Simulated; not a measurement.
# YbHg, PBE +U: a self-consistent calculation at fixed positions

Program: an electronic-structure code (development build), plane waves with its own PAW datasets. The cell is a known structure type with other elements put in, then strained and with its atoms displaced. It was generated, and needn't be a real material.

## Input

Lengths are in Å, energies in eV and positions fractional. Keys for the starting density, mixing and convergence are left out.

```yaml
crystal:
  lattice:
    - [3.565779, -0.085314, -0.00246]
    - [-0.085314, 3.56579, 0.005693]
    - [-0.00246, 0.005693, 3.607998]
  atoms:
    - { symbol: Yb, position: [0.005562, 0.02608, 0.943431] }
    - { symbol: Hg, position: [0.506426, 0.484853, 0.493335] }
kpoints:
  mp_grid: { grid: [5, 5, 5], shift: [0.0, 0.5, 0.0] }
magnetization:
  spin_polarized: true
scf:
  occupations: { method: cold, width: 0.1329 }
hamiltonian:
  pseudopotentials: { kind: paw }
  xc: pbe
  hubbard:
    projectors: all-electron-ortho-atomic
    sites: [{ species: Yb, l: f, u_eff: 6.25 }]
basis:
  ecutwfc: 420
```

## Result

- Free energy: -27608.8442 eV per cell, -13804.4221 eV per atom (its zero depends on the PAW datasets)
- Energy extrapolated to zero smearing: -27608.8439 eV per cell
- Valence electrons: 44
- k-points at the start of the run: 63
- Spin: collinear, with every site's spin moment under 0.01 μB

Electrons near each atom are the smooth valence density's integral over a sphere (radii in Å: Yb 1.40, Hg 1.40). The spheres may overlap, only waves up to 11 Å⁻¹ are summed, and the values aren't ionic charges.

| Atom | Electrons |
|---|---|
| Yb 1 | 22.23 |
| Hg 2 | 18.74 |

Eigenvalues of the Hubbard occupation matrices (spin up; spin down):

- Yb 1 4f: 0.99 0.99 0.99 0.99 0.99 0.99 1.00; 0.99 0.99 0.99 0.99 0.99 0.99 1.00

Long-wave Fourier components of the smooth valence density, as the integral over the cell of the density times exp(-iG·r), in electrons:

| h k l | d, Å | Re | Im |
|---|---|---|---|
| 0 0 1 | 3.608 | 2.76 | 5.76 |
| 0 1 0 | 3.563 | 3.71 | -4.32 |
| 1 0 0 | 3.563 | 3.90 | -0.06 |
| 1 -1 0 | 2.582 | 25.6 | 0.46 |
| 0 1 1 | 2.539 | 25.0 | 4.27 |
| 1 0 -1 | 2.537 | 24.2 | -6.49 |
| 1 0 1 | 2.534 | 24.6 | 4.67 |
| 0 1 -1 | 2.531 | 23.4 | -6.76 |
| 1 1 0 | 2.461 | 24.4 | -2.29 |
| 1 -1 -1 | 2.103 | 4.21 | -1.39 |
| 1 -1 1 | 2.096 | 2.99 | 6.67 |
| 1 1 1 | 2.034 | 4.27 | 1.15 |
| 1 1 -1 | 2.032 | 2.56 | -6.55 |
| 0 0 2 | 1.804 | 14.5 | 7.44 |

This state isn't known to be the ground state.
